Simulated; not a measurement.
# Se7Y7, PBE: a self-consistent calculation at fixed positions

Program: an electronic-structure code (development build), plane waves with its own PAW datasets. The cell is a slab in vacuum. It was generated, and needn't be a real material.

## Input

Lengths are in Å, energies in eV and positions fractional. Keys for the starting density, mixing and convergence are left out.

```yaml
crystal:
  lattice:
    - [4.069686, 0.0, 0.0]
    - [-1.980406, -6.828506, 0.0]
    - [0.0, 0.0, 27.49381285]
  atoms:
    - { symbol: Se, position: [0.475097, 0.653609, 0.29172451] }
    - { symbol: Se, position: [0.165734, 0.038592, 0.35990219] }
    - { symbol: Se, position: [0.89485, 0.520373, 0.41841269] }
    - { symbol: Se, position: [0.642731, 0.96693, 0.48413434] }
    - { symbol: Se, position: [0.296436, 0.44614, 0.55102776] }
    - { symbol: Se, position: [0.059713, 0.8546, 0.61746434] }
    - { symbol: Se, position: [0.833873, 0.352325, 0.68191743] }
    - { symbol: "Y", position: [0.833643, 0.372128, 0.33032086] }
    - { symbol: "Y", position: [0.502078, 0.770424, 0.38982354] }
    - { symbol: "Y", position: [0.207046, 0.231275, 0.45160002] }
    - { symbol: "Y", position: [0.979074, 0.709524, 0.51534778] }
    - { symbol: "Y", position: [0.728852, 0.133044, 0.57896738] }
    - { symbol: "Y", position: [0.443234, 0.592136, 0.64979987] }
    - { symbol: "Y", position: [0.164568, 0.063806, 0.70827549] }
kpoints:
  mp_grid: { grid: [5, 3, 1], shift: [0.0, 0.5, 0.0] }
magnetization:
  spin_polarized: false
scf:
  occupations: { method: fermi_dirac }
hamiltonian:
  pseudopotentials: { kind: paw }
  xc: pbe
basis:
  ecutwfc: 420
efield:
  axis: 3
  dipole_correction: true
```

## Result

- Free energy: -65244.9475 eV per cell, -4660.3534 eV per atom (its zero depends on the PAW datasets)
- Energy extrapolated to zero smearing: -65244.8032 eV per cell
- Valence electrons: 189
- k-points at the start of the run: 8
- Spin: not polarised

Electrons near each atom are the smooth valence density's integral over a sphere (radii in Å: Se 1.40, Y 1.40). The spheres may overlap, only waves up to 11 Å⁻¹ are summed, and the values aren't ionic charges.

| Atom | Electrons |
|---|---|
| Se 1 | 14.96 |
| Se 2 | 15.10 |
| Se 3 | 15.29 |
| Se 4 | 15.26 |
| Se 5 | 15.15 |
| Se 6 | 15.18 |
| Se 7 | 15.15 |
| Y 8 | 8.81 |
| Y 9 | 8.94 |
| Y 10 | 8.90 |
| Y 11 | 8.93 |
| Y 12 | 8.83 |
| Y 13 | 8.89 |
| Y 14 | 8.75 |

Long-wave Fourier components of the smooth valence density, as its integral over the cell times exp(-iG·r), in electrons:

| h k l | d, Å | Re | Im |
|---|---|---|---|
| 0 0 1 | 27.494 | -131 | -1.04 |
| 0 0 2 | 13.747 | 19.4 | 2.04 |
| 0 0 3 | 9.165 | 39.0 | -3.00 |
| 0 0 4 | 6.873 | -19.4 | 3.46 |
| 0 1 0 | 6.829 | -7.57 | 5.78 |
| 0 1 1 | 6.627 | 15.7 | 0.85 |
| 0 1 -1 | 6.627 | -11.8 | -10.2 |
| 0 1 2 | 6.116 | 2.99 | 3.85 |
| 0 1 -2 | 6.116 | 11.4 | 1.76 |
| 0 0 5 | 5.499 | -15.5 | -1.59 |
| 0 1 3 | 5.476 | -21.6 | -9.72 |
| 0 1 -3 | 5.476 | 7.14 | 7.55 |
| 0 1 4 | 4.844 | 9.99 | -0.49 |
| 0 1 -4 | 4.844 | -13.3 | -5.09 |

This state isn't known to be the ground state.
